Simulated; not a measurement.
# TlO4H4, r2SCAN: a self-consistent calculation at fixed positions

Program: an electronic-structure code (development build), plane waves with its own PAW datasets. The system is an isolated atom, molecule or cluster in a periodic box.

## Input

Lengths are in Å, energies in eV and positions fractional. Keys for the starting density, mixing and convergence are left out.

```yaml
crystal:
  lattice:
    - [11.46675, 0.0, 0.0]
    - [0.0, 11.46675, 0.0]
    - [0.0, 0.0, 11.46675]
  atoms:
    - { symbol: Tl, position: [0.5, 0.5, 0.5] }
    - { symbol: O, position: [0.59780638, 0.59780638, 0.59780638] }
    - { symbol: H, position: [0.587119404, 0.587119404, 0.681110769] }
    - { symbol: O, position: [0.59780638, 0.40219362, 0.40219362] }
    - { symbol: H, position: [0.649780314, 0.350219686, 0.444211051] }
    - { symbol: O, position: [0.40219362, 0.59780638, 0.40219362] }
    - { symbol: H, position: [0.350219686, 0.649780314, 0.444211051] }
    - { symbol: O, position: [0.40219362, 0.40219362, 0.59780638] }
    - { symbol: H, position: [0.412880596, 0.412880596, 0.681110769] }
kpoints:
  mp_grid: { grid: [1, 1, 1], shift: [0.0, 0.0, 0.0] }
magnetization:
  spin_polarized: false
scf:
  occupations: { method: fermi_dirac }
  lower_state_search: "off"
hamiltonian:
  pseudopotentials: { kind: paw }
  xc: r2scan
total_charge: 1
basis:
  ecutwfc: 500
```

## Result

- Free energy: -13780.7102 eV per cell, -1531.1900 eV per atom (its zero depends on the PAW datasets)
- Energy extrapolated to zero smearing: -13780.5553 eV per cell
- Valence electrons: 40
- k-points at the start of the run: 1
- Spin: not polarised

Electrons near each atom are the smooth valence density's integral over a sphere (radii in Å: Tl 1.40, O 0.95, H 0.66). The spheres may overlap, only waves up to 11 Å⁻¹ are summed, and the values aren't ionic charges.

| Atom | Electrons |
|---|---|
| Tl 1 | 12.03 |
| O 2 | 5.75 |
| H 3 | 1.03 |
| O 4 | 5.76 |
| H 5 | 1.02 |
| O 6 | 5.76 |
| H 7 | 1.02 |
| O 8 | 5.75 |
| H 9 | 1.03 |

Long-wave Fourier components of the smooth valence density, as its integral over the cell times exp(-iG·r), in electrons:

| h k l | d, Å | Re | Im |
|---|---|---|---|
| 0 0 1 | 11.467 | -33.5 | 0.78 |
| 0 1 0 | 11.467 | -33.6 | 0.00 |
| 1 0 0 | 11.467 | -33.6 | 0.00 |
| 0 1 1 | 8.108 | 28.3 | -0.76 |
| 0 1 -1 | 8.108 | 28.3 | 0.76 |
| 1 0 1 | 8.108 | 28.3 | -0.76 |
| 1 0 -1 | 8.108 | 28.3 | 0.76 |
| 1 1 0 | 8.108 | 29.0 | 0.00 |
| 1 -1 0 | 8.108 | 28.0 | 0.00 |
| 1 1 1 | 6.620 | -24.8 | -4.35 |
| 1 1 -1 | 6.620 | -24.8 | 4.35 |
| 1 -1 1 | 6.620 | -23.6 | 5.77 |
| 1 -1 -1 | 6.620 | -23.6 | -5.77 |
| 0 0 2 | 5.733 | 18.0 | -0.34 |

This state isn't known to be the ground state.
